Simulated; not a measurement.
# H16Pt4Na8, r2SCAN: a self-consistent calculation at fixed positions

Program: an electronic-structure code (development build), plane waves with its own PAW datasets. The cell is disordered. It was generated, and needn't be a real material.

## Input

Lengths are in Å, energies in eV and positions fractional. Keys for the starting density, mixing and convergence are left out.

```yaml
crystal:
  lattice:
    - [8.234535, -0.052573, -0.780726]
    - [-0.339187, 6.749517, 1.487298]
    - [0.883236, 0.445327, 7.712312]
  atoms:
    - { symbol: H, position: [0.441936, 0.120835, 0.552474] }
    - { symbol: H, position: [0.605715, 0.926905, 0.908343] }
    - { symbol: H, position: [0.466179, 0.734772, 0.936072] }
    - { symbol: H, position: [0.428328, 0.351829, 0.15648] }
    - { symbol: H, position: [0.47606, 0.935821, 0.675305] }
    - { symbol: H, position: [0.35867, 0.369473, 0.767774] }
    - { symbol: H, position: [0.489616, 0.669895, 0.61033] }
    - { symbol: H, position: [0.550573, 0.247824, 0.637568] }
    - { symbol: H, position: [0.300024, 0.099691, 0.336103] }
    - { symbol: H, position: [0.908371, 0.432669, 0.746811] }
    - { symbol: H, position: [0.549161, 0.494705, 0.188458] }
    - { symbol: H, position: [0.520586, 0.878974, 0.515758] }
    - { symbol: H, position: [0.878161, 0.621998, 0.627012] }
    - { symbol: H, position: [0.15613, 0.120975, 0.510847] }
    - { symbol: H, position: [0.161177, 0.186896, 0.691303] }
    - { symbol: H, position: [0.093438, 0.256363, 0.293482] }
    - { symbol: Pt, position: [0.353264, 0.054964, 0.873787] }
    - { symbol: Pt, position: [0.92299, 0.096453, 0.954183] }
    - { symbol: Pt, position: [0.683671, 0.52951, 0.489774] }
    - { symbol: Pt, position: [0.961993, 0.314156, 0.51899] }
    - { symbol: Na, position: [0.956817, 0.49172, 0.073334] }
    - { symbol: Na, position: [0.130398, 0.839277, 0.241012] }
    - { symbol: Na, position: [0.2418, 0.668882, 0.767209] }
    - { symbol: Na, position: [0.769635, 0.905826, 0.671659] }
    - { symbol: Na, position: [0.600271, 0.459507, 0.890298] }
    - { symbol: Na, position: [0.319875, 0.428005, 0.459615] }
    - { symbol: Na, position: [0.663937, 0.197453, 0.301631] }
    - { symbol: Na, position: [0.521458, 0.81809, 0.201875] }
kpoints:
  mp_grid: { grid: [3, 3, 3], shift: [0.0, 0.5, 0.5] }
magnetization:
  spin_polarized: false
scf:
  occupations: { method: fermi_dirac, width: 0.0151 }
  lower_state_search: "off"
hamiltonian:
  pseudopotentials: { kind: paw }
  xc: r2scan
basis:
  ecutwfc: 500
```

## Result

- Free energy: -62294.6277 eV per cell, -2224.8081 eV per atom (its zero depends on the PAW datasets)
- Energy extrapolated to zero smearing: -62294.6249 eV per cell
- Valence electrons: 160
- k-points at the start of the run: 14
- Spin: not polarised

Electrons near each atom are the smooth valence density's integral over a sphere (radii in Å: H 0.66, Pt 1.40, Na 1.40). The spheres may overlap, only waves up to 11 Å⁻¹ are summed, and the values aren't ionic charges.

| Atom | Electrons |
|---|---|
| H 1 | 0.49 |
| H 2 | 0.51 |
| H 3 | 0.54 |
| H 4 | 0.51 |
| H 5 | 0.52 |
| H 6 | 0.56 |
| H 7 | 0.54 |
| H 8 | 0.50 |
| H 9 | 0.53 |
| H 10 | 0.50 |
| H 11 | 0.53 |
| H 12 | 0.55 |
| H 13 | 0.54 |
| H 14 | 0.48 |
| H 15 | 0.48 |
| H 16 | 0.50 |
| Pt 17 | 16.64 |
| Pt 18 | 16.65 |
| Pt 19 | 16.74 |
| Pt 20 | 16.70 |
| Na 21 | 8.19 |
| Na 22 | 8.18 |
| Na 23 | 8.20 |
| Na 24 | 8.25 |
| Na 25 | 8.23 |
| Na 26 | 8.28 |
| Na 27 | 8.23 |
| Na 28 | 8.27 |

Long-wave Fourier components of the smooth valence density, as the integral over the cell of the density times exp(-iG·r), in electrons:

| h k l | d, Å | Re | Im |
|---|---|---|---|
| 1 0 0 | 8.241 | 0.81 | 13.1 |
| 0 0 1 | 7.495 | -5.90 | 11.8 |
| 0 1 0 | 6.652 | -3.15 | -17.2 |
| 0 1 1 | 5.798 | 35.9 | 12.9 |
| 1 0 1 | 5.660 | 6.96 | -13.7 |
| 1 0 -1 | 5.436 | -3.16 | -11.4 |
| 1 -1 0 | 5.401 | -6.15 | 3.54 |
| 1 1 0 | 4.978 | 10.3 | -28.1 |
| 1 -1 -1 | 4.837 | -3.27 | -14.2 |
| 1 1 1 | 4.653 | 6.60 | 0.51 |
| 0 1 -1 | 4.425 | 27.2 | -0.93 |
| 2 0 0 | 4.121 | 4.42 | 9.05 |
| 1 -1 1 | 4.035 | -8.96 | 2.86 |
| 1 1 -1 | 3.776 | 5.49 | 6.90 |

This state isn't known to be the ground state.
